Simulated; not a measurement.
# Sm4H4Cu, PBE +U: a self-consistent calculation at fixed positions

Program: an electronic-structure code (development build), plane waves with its own PAW datasets. The cell is a known structure type with other elements put in, at an estimated volume. It was generated, and needn't be a real material.

## Input

Lengths are in Å, energies in eV and positions fractional. Keys for the starting density, mixing and convergence are left out.

```yaml
crystal:
  lattice:
    - [0.0, 0.0, 4.9611838]
    - [3.82251194, -3.82251194, 2.48059239]
    - [3.82251194, 3.82251194, -2.48059239]
  atoms:
    - { symbol: Sm, position: [0.211, 0.184, 0.606], spin: 5.0 }
    - { symbol: Sm, position: [0.395, 0.394, 0.184], spin: 5.0 }
    - { symbol: Sm, position: [0.789, 0.816, 0.394], spin: 5.0 }
    - { symbol: Sm, position: [0.605, 0.606, 0.816], spin: 5.0 }
    - { symbol: H, position: [0.292, 0.774, 0.358], spin: 0.0 }
    - { symbol: H, position: [0.066, 0.642, 0.774], spin: 0.0 }
    - { symbol: H, position: [0.708, 0.226, 0.642], spin: 0.0 }
    - { symbol: H, position: [0.934, 0.358, 0.226], spin: 0.0 }
    - { symbol: Cu, position: [0.0, 0.0, 0.0], spin: 1.0 }
kpoints:
  mp_grid: { grid: [4, 4, 4], shift: [0.0, 0.5, 0.5] }
magnetization:
  spin_polarized: true
scf:
  occupations: { method: methfessel_paxton, width: 0.1643 }
hamiltonian:
  pseudopotentials: { kind: paw }
  xc: pbe
  hubbard:
    projectors: all-electron-ortho-atomic
    sites:
      - { species: Cu, l: d, u: 4.71, j: 0.78 }
      - { species: Sm, l: f, u: 7.51, j: 0.84 }
basis:
  ecutwfc: 420
```

## Result

- Free energy: -39664.7845 eV per cell, -4407.1983 eV per atom (its zero depends on the PAW datasets)
- Energy extrapolated to zero smearing: -39664.7850 eV per cell
- Valence electrons: 87
- k-points at the start of the run: 32 (the crystal's symmetry wasn't imposed)
- Spin: collinear
- Total spin moment of the cell: about 26.8 μB

Electrons near each atom are the smooth valence density's integral over a sphere (radii in Å: Sm 1.40, H 0.66, Cu 1.40). The spheres may overlap, only waves up to 11 Å⁻¹ are summed, and the values aren't ionic charges. The spin moments are the program's own, from other spheres that don't overlap.

| Atom | Electrons | Spin moment, μB |
|---|---|---|
| Sm 1 | 13.95 | 5.68 |
| Sm 2 | 13.95 | 5.68 |
| Sm 3 | 13.95 | 5.68 |
| Sm 4 | 13.95 | 5.68 |
| H 5 | 0.65 | 0.00 |
| H 6 | 0.65 | 0.00 |
| H 7 | 0.65 | 0.00 |
| H 8 | 0.65 | 0.00 |
| Cu 9 | 18.31 | 0.00 |

Long-wave Fourier components of the smooth valence density, as its integral over the cell times exp(-iG·r), in electrons:

| h k l | d, Å | Re | Im |
|---|---|---|---|
| 0 0 1 | 5.406 | 6.65 | 0.00 |
| 0 1 0 | 5.406 | 6.65 | 0.00 |
| 1 1 -1 | 4.162 | 5.16 | 0.00 |
| 1 0 -1 | 4.162 | 5.16 | 0.00 |
| 1 1 0 | 4.162 | 5.16 | 0.00 |
| 1 0 0 | 4.162 | 5.16 | 0.00 |
| 0 1 1 | 3.822 | 2.26 | 0.00 |
| 0 1 -1 | 3.822 | 2.26 | 0.00 |
| 1 1 -2 | 2.815 | 6.27 | 0.01 |
| 1 2 -1 | 2.815 | 44.5 | 0.00 |
| 1 0 -2 | 2.815 | 44.5 | 0.00 |
| 1 2 0 | 2.815 | 6.27 | 0.01 |
| 1 1 1 | 2.815 | 44.5 | 0.00 |
| 1 -1 -1 | 2.815 | 6.27 | 0.01 |

This state isn't known to be the ground state. An open f shell has many self-consistent states, and a run often ends in a higher one.
